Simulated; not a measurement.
# La2Fe2As2O2, RPBE +U: a self-consistent calculation at fixed positions

Program: an electronic-structure code (development build), plane waves with its own PAW datasets. The cell matches entry 4107570 of the Crystallography Open Database, at 1.012 times its volume per atom.

## Input

Lengths are in Å, energies in eV and positions fractional. Keys for the starting density, mixing and convergence are left out.

```yaml
crystal:
  lattice:
    - [4.050992, 0.0, 0.0]
    - [0.0, 4.050992, 0.0]
    - [0.0, 0.0, 8.774825]
  atoms:
    - { symbol: La, position: [0.25, 0.25, 0.14154] }
    - { symbol: La, position: [0.75, 0.75, 0.85846] }
    - { symbol: Fe, position: [0.75, 0.25, 0.5], spin: 4.0 }
    - { symbol: Fe, position: [0.25, 0.75, 0.5], spin: -4.0 }
    - { symbol: As, position: [0.25, 0.25, 0.6512] }
    - { symbol: As, position: [0.75, 0.75, 0.3488] }
    - { symbol: O, position: [0.75, 0.25, 0.0] }
    - { symbol: O, position: [0.25, 0.75, 0.0] }
kpoints:
  mp_grid: { grid: [5, 5, 2], shift: [0.5, 0.5, 0.5] }
magnetization:
  spin_polarized: true
scf:
  occupations: { method: gaussian, width: 0.126 }
hamiltonian:
  pseudopotentials: { kind: paw }
  xc: rpbe
  hubbard:
    projectors: atomic
    sites: [{ species: Fe, l: d, u_eff: 6.94 }]
    double_counting: amf
basis:
  ecutwfc: 420
```

## Result

- Free energy: -32367.5485 eV per cell, -4045.9436 eV per atom (its zero depends on the PAW datasets)
- Energy extrapolated to zero smearing: -32367.5409 eV per cell
- Valence electrons: 96
- k-points at the start of the run: 25 (the crystal's symmetry wasn't imposed)
- Spin: collinear
- Total spin moment of the cell: about -0.2 μB

Electrons near each atom are the smooth valence density's integral over a sphere (radii in Å: La 1.40, Fe 1.40, As 1.40, O 0.95). The spheres may overlap, only waves up to 11 Å⁻¹ are summed, and the values aren't ionic charges. The spin moments are the program's own, from other spheres that don't overlap.

| Atom | Electrons | Spin moment, μB |
|---|---|---|
| La 1 | 8.31 | 0.00 |
| La 2 | 8.31 | 0.00 |
| Fe 3 | 15.64 | 0.73 |
| Fe 4 | 15.63 | -0.78 |
| As 5 | 14.35 | -0.05 |
| As 6 | 14.35 | -0.05 |
| O 7 | 5.72 | 0.00 |
| O 8 | 5.72 | 0.00 |

Long-wave Fourier components of the smooth valence density, as its integral over the cell times exp(-iG·r), in electrons:

| h k l | d, Å | Re | Im |
|---|---|---|---|
| 0 0 1 | 8.775 | -23.3 | 0.00 |
| 0 0 2 | 4.387 | 27.0 | 0.00 |
| 1 0 0 | 4.051 | 0.04 | -0.01 |
| 0 1 1 | 3.678 | 10.1 | 0.01 |
| 0 1 -1 | 3.678 | -10.1 | 0.01 |
| 1 0 1 | 3.678 | 10.0 | 0.01 |
| 1 0 -1 | 3.678 | -10.1 | 0.00 |
| 0 1 2 | 2.976 | -26.8 | -0.02 |
| 0 1 -2 | 2.976 | 26.8 | -0.02 |
| 1 0 2 | 2.976 | -26.7 | -0.02 |
| 1 0 -2 | 2.976 | 26.8 | 0.03 |
| 0 0 3 | 2.925 | -1.39 | -0.01 |
| 1 1 0 | 2.865 | 4.02 | 0.00 |
| 1 -1 0 | 2.865 | -4.02 | 0.00 |

A later search on this cell and these settings reached a state 1.7 meV per atom lower, so the state above isn't the ground state.
